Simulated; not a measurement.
# ThAu2In, PBE: a self-consistent calculation at fixed positions

Program: an electronic-structure code (development build), plane waves with its own PAW datasets. The cell is strained, with displaced atoms. It was generated, and needn't be a real material.

## Input

Lengths are in Å, energies in eV and positions fractional. Keys for the starting density, mixing and convergence are left out.

```yaml
crystal:
  lattice:
    - [-0.002622, 3.504577, 3.483592]
    - [3.501359, -0.016373, 3.497344]
    - [3.525095, 3.542064, -0.040109]
  atoms:
    - { symbol: Th, position: [0.537367, 0.538273, 0.469934] }
    - { symbol: Au, position: [0.25994, 0.265899, 0.233781] }
    - { symbol: Au, position: [0.838949, 0.75685, 0.686181] }
    - { symbol: In, position: [0.039262, 0.980415, 0.031294] }
kpoints:
  mp_grid: { grid: [5, 5, 5], shift: [0.5, 0.5, 0.5] }
magnetization:
  spin_polarized: false
scf:
  occupations: { method: fermi_dirac }
  lower_state_search: "off"
hamiltonian:
  pseudopotentials: { kind: paw }
  xc: pbe
basis:
  ecutwfc: 420
```

## Result

- Free energy: -45132.1653 eV per cell, -11283.0413 eV per atom (its zero depends on the PAW datasets)
- Energy extrapolated to zero smearing: -45132.1310 eV per cell
- Valence electrons: 63
- k-points at the start of the run: 63
- Spin: not polarised

Electrons near each atom are the smooth valence density's integral over a sphere (radii in Å: Th 1.40, Au 1.40, In 1.40). The spheres may overlap, only waves up to 11 Å⁻¹ are summed, and the values aren't ionic charges.

| Atom | Electrons |
|---|---|
| Th 1 | 8.62 |
| Au 2 | 17.99 |
| Au 3 | 18.01 |
| In 4 | 11.55 |

Long-wave Fourier components of the smooth valence density, as its integral over the cell times exp(-iG·r), in electrons:

| h k l | d, Å | Re | Im |
|---|---|---|---|
| 0 0 1 | 4.102 | -1.07 | -4.11 |
| 0 1 0 | 4.065 | 2.51 | 2.71 |
| 1 0 0 | 4.045 | 9.85 | -3.03 |
| 1 1 1 | 4.040 | 1.00 | -0.94 |
| 1 0 1 | 3.531 | -13.6 | -2.33 |
| 0 1 1 | 3.514 | -12.1 | -5.59 |
| 1 1 0 | 3.510 | -11.0 | 6.26 |
| 0 1 -1 | 2.509 | 26.5 | -5.17 |
| 1 1 2 | 2.498 | 27.0 | -0.99 |
| 1 0 -1 | 2.493 | 23.4 | -10.8 |
| 1 -1 0 | 2.484 | 26.1 | -6.62 |
| 1 2 1 | 2.474 | 26.8 | -6.22 |
| 2 1 1 | 2.471 | 23.6 | -12.2 |
| 1 0 2 | 2.141 | 3.49 | -3.17 |

This state isn't known to be the ground state.
